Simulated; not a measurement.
# O2Br2Bi2, r2SCAN: a self-consistent calculation at fixed positions

Program: an electronic-structure code (development build), plane waves with its own PAW datasets. The cell is a known structure type with other elements put in, at an estimated volume, with no exact symmetry. It was generated, and needn't be a real material.

## Input

Lengths are in Å, energies in eV and positions fractional. Keys for the starting density, mixing and convergence are left out.

```yaml
crystal:
  lattice:
    - [3.98938169, 0.00376042, 0.02147584]
    - [0.00376042, 4.00108448, -0.0169047]
    - [0.04429815, -0.03486879, 8.30802754]
  atoms:
    - { symbol: O, position: [0.001547, 0.984197, 0.00623] }
    - { symbol: O, position: [0.51133, 0.514807, 0.997888] }
    - { symbol: Br, position: [0.005361, 0.490268, 0.649888] }
    - { symbol: Br, position: [0.486109, 0.002986, 0.359366] }
    - { symbol: Bi, position: [0.015979, 0.492302, 0.144555] }
    - { symbol: Bi, position: [0.499744, 0.985467, 0.851887] }
kpoints:
  mp_grid: { grid: [5, 5, 2], shift: [0.0, 0.5, 0.0] }
magnetization:
  spin_polarized: false
scf:
  occupations: { method: fermi_dirac }
  lower_state_search: "off"
hamiltonian:
  pseudopotentials: { kind: paw }
  xc: r2scan
basis:
  ecutwfc: 500
```

## Result

- Free energy: -31547.0057 eV per cell, -5257.8343 eV per atom (its zero depends on the PAW datasets)
- Energy extrapolated to zero smearing: -31547.0057 eV per cell
- Valence electrons: 56
- k-points at the start of the run: 26
- Spin: not polarised

Electrons near each atom are the smooth valence density's integral over a sphere (radii in Å: O 0.95, Br 1.40, Bi 1.40). The spheres may overlap, only waves up to 11 Å⁻¹ are summed, and the values aren't ionic charges.

| Atom | Electrons |
|---|---|
| O 1 | 5.68 |
| O 2 | 5.68 |
| Br 3 | 6.05 |
| Br 4 | 6.05 |
| Bi 5 | 12.54 |
| Bi 6 | 12.52 |

Long-wave Fourier components of the smooth valence density, as its integral over the cell times exp(-iG·r), in electrons:

| h k l | d, Å | Re | Im |
|---|---|---|---|
| 0 0 1 | 8.307 | 20.1 | 0.23 |
| 0 0 2 | 4.154 | 2.69 | -0.23 |
| 0 1 0 | 4.001 | -0.02 | 1.07 |
| 1 0 0 | 3.989 | -0.03 | -1.20 |
| 0 1 -1 | 3.617 | 0.49 | -6.90 |
| 1 0 1 | 3.611 | -0.56 | -8.77 |
| 0 1 1 | 3.593 | -1.23 | 9.59 |
| 1 0 -1 | 3.581 | 1.19 | 8.79 |
| 0 1 -2 | 2.894 | 1.05 | -18.3 |
| 1 0 2 | 2.893 | -0.56 | -19.5 |
| 0 1 2 | 2.869 | -1.09 | 19.8 |
| 1 0 -2 | 2.862 | 0.60 | 20.3 |
| 1 1 0 | 2.828 | -11.1 | -0.86 |
| 1 -1 0 | 2.822 | -10.9 | 1.32 |

This state isn't known to be the ground state.
